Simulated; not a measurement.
# Ir2Bi2Ba2, PBE: a self-consistent calculation at fixed positions

Program: an electronic-structure code (development build), plane waves with its own PAW datasets. The cell is a known structure type with other elements put in, then strained and with its atoms displaced. It was generated, and needn't be a real material.

## Input

Lengths are in Å, energies in eV and positions fractional. Keys for the starting density, mixing and convergence are left out.

```yaml
crystal:
  lattice:
    - [4.810284, -0.002994, -0.005017]
    - [-2.407735, 4.151464, 0.003405]
    - [-0.01002, 0.002067, 9.561861]
  atoms:
    - { symbol: Ir, position: [0.334898, 0.646644, 0.750091] }
    - { symbol: Ir, position: [0.639894, 0.318077, 0.247793] }
    - { symbol: Bi, position: [0.339596, 0.638808, 0.255428] }
    - { symbol: Bi, position: [0.675397, 0.342888, 0.75396] }
    - { symbol: Ba, position: [0.065373, 0.010795, 0.010895] }
    - { symbol: Ba, position: [0.032792, 0.993158, 0.512708] }
kpoints:
  mp_grid: { grid: [4, 4, 2], shift: [0.0, 0.0, 0.0] }
magnetization:
  spin_polarized: false
scf:
  occupations: { method: fermi_dirac }
  lower_state_search: "off"
hamiltonian:
  pseudopotentials: { kind: paw }
  xc: pbe
basis:
  ecutwfc: 420
```

## Result

- Free energy: -60564.2706 eV per cell, -10094.0451 eV per atom (its zero depends on the PAW datasets)
- Energy extrapolated to zero smearing: -60564.2098 eV per cell
- Valence electrons: 84
- k-points at the start of the run: 20
- Spin: not polarised

Electrons near each atom are the smooth valence density's integral over a sphere (radii in Å: Ir 1.40, Bi 1.40, Ba 1.40). The spheres may overlap, only waves up to 11 Å⁻¹ are summed, and the values aren't ionic charges.

| Atom | Electrons |
|---|---|
| Ir 1 | 15.81 |
| Ir 2 | 15.84 |
| Bi 3 | 12.98 |
| Bi 4 | 12.96 |
| Ba 5 | 7.36 |
| Ba 6 | 7.36 |

Long-wave Fourier components of the smooth valence density, as its integral over the cell times exp(-iG·r), in electrons:

| h k l | d, Å | Re | Im |
|---|---|---|---|
| 0 0 1 | 9.562 | 0.12 | 0.10 |
| 0 0 2 | 4.781 | -37.8 | -0.89 |
| 1 -1 0 | 4.164 | -8.41 | -2.00 |
| 1 0 0 | 4.160 | -14.7 | -4.01 |
| 0 1 0 | 4.150 | -14.7 | -2.32 |
| 1 -1 -1 | 3.821 | 4.17 | -0.01 |
| 1 0 -1 | 3.817 | -3.05 | -2.80 |
| 1 -1 1 | 3.815 | -4.61 | -2.26 |
| 1 0 1 | 3.812 | 2.37 | 2.15 |
| 0 1 1 | 3.808 | -5.07 | -2.51 |
| 0 1 -1 | 3.806 | 5.09 | 0.20 |
| 0 0 3 | 3.187 | -0.19 | 0.10 |
| 1 -1 -2 | 3.143 | 22.8 | -1.76 |
| 1 0 -2 | 3.141 | 26.9 | -0.27 |

This state isn't known to be the ground state.
